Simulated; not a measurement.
# O4Nd2F2MgCl2H4, PBE: a self-consistent calculation at fixed positions

Program: an electronic-structure code (development build), plane waves with its own PAW datasets. The cell is a stack of two films. It was generated, and needn't be a real material.

## Input

Lengths are in Å, energies in eV and positions fractional. Keys for the starting density, mixing and convergence are left out.

```yaml
crystal:
  lattice:
    - [6.206472, 0.162959, 0.0989]
    - [-0.27615, 3.662844, 0.074325]
    - [0.147309, 0.202762, 9.650357]
  atoms:
    - { symbol: O, position: [0.335486, 0.437082, 0.327973] }
    - { symbol: O, position: [0.640414, 0.075941, 0.235077] }
    - { symbol: Nd, position: [0.683421, 0.625004, 0.384814] }
    - { symbol: Nd, position: [0.275642, 0.898893, 0.180657] }
    - { symbol: F, position: [0.151616, 0.34465, 0.023648] }
    - { symbol: F, position: [0.907378, 0.719423, 0.12705] }
    - { symbol: Mg, position: [0.1811, 0.558031, 0.718393] }
    - { symbol: Cl, position: [0.377292, 0.056903, 0.842387] }
    - { symbol: Cl, position: [0.976285, 0.091927, 0.589237] }
    - { symbol: O, position: [0.891675, 0.617694, 0.839285] }
    - { symbol: O, position: [0.439544, 0.528326, 0.592472] }
    - { symbol: H, position: [0.88631, 0.472441, 0.917707] }
    - { symbol: H, position: [0.740289, 0.741604, 0.831597] }
    - { symbol: H, position: [0.462401, 0.632687, 0.510447] }
    - { symbol: H, position: [0.590956, 0.362376, 0.586971] }
kpoints:
  mp_grid: { grid: [3, 5, 2], shift: [0.5, 0.0, 0.0] }
magnetization:
  spin_polarized: false
scf:
  occupations: { method: fermi_dirac }
  lower_state_search: "off"
hamiltonian:
  pseudopotentials: { kind: paw }
  xc: pbe
basis:
  ecutwfc: 420
```

## Result

- Free energy: -22700.6649 eV per cell, -1513.3777 eV per atom (its zero depends on the PAW datasets)
- Energy extrapolated to zero smearing: -22700.0915 eV per cell
- Valence electrons: 94
- k-points at the start of the run: 16
- Spin: not polarised

Electrons near each atom are the smooth valence density's integral over a sphere (radii in Å: O 0.95, Nd 1.40, F 0.96, Mg 1.40, Cl 1.28, H 0.66). The spheres may overlap, only waves up to 11 Å⁻¹ are summed, and the values aren't ionic charges.

| Atom | Electrons |
|---|---|
| O 1 | 5.62 |
| O 2 | 5.56 |
| Nd 3 | 11.74 |
| Nd 4 | 11.47 |
| F 5 | 6.67 |
| F 6 | 6.63 |
| Mg 7 | 9.14 |
| Cl 8 | 6.26 |
| Cl 9 | 6.24 |
| O 10 | 5.99 |
| O 11 | 6.01 |
| H 12 | 1.21 |
| H 13 | 0.81 |
| H 14 | 1.43 |
| H 15 | 0.72 |

Long-wave Fourier components of the smooth valence density, as its integral over the cell times exp(-iG·r), in electrons:

| h k l | d, Å | Re | Im |
|---|---|---|---|
| 0 0 1 | 9.640 | -0.67 | -8.77 |
| 1 0 0 | 6.199 | 0.15 | -11.3 |
| 1 0 1 | 5.296 | 18.3 | 0.99 |
| 1 0 -1 | 5.136 | 5.50 | -18.1 |
| 0 0 2 | 4.820 | -14.3 | -5.20 |
| 1 0 2 | 3.869 | -7.27 | -4.11 |
| 1 0 -2 | 3.744 | 16.3 | 15.5 |
| 0 1 0 | 3.667 | -13.1 | 10.6 |
| 0 1 1 | 3.475 | 11.7 | -9.23 |
| 0 1 -1 | 3.381 | 4.53 | 8.34 |
| 1 -1 0 | 3.227 | 4.99 | -1.14 |
| 0 0 3 | 3.213 | -2.84 | -0.75 |
| 2 0 0 | 3.099 | -10.3 | 3.73 |
| 1 1 0 | 3.089 | -9.67 | 5.26 |

This state isn't known to be the ground state.
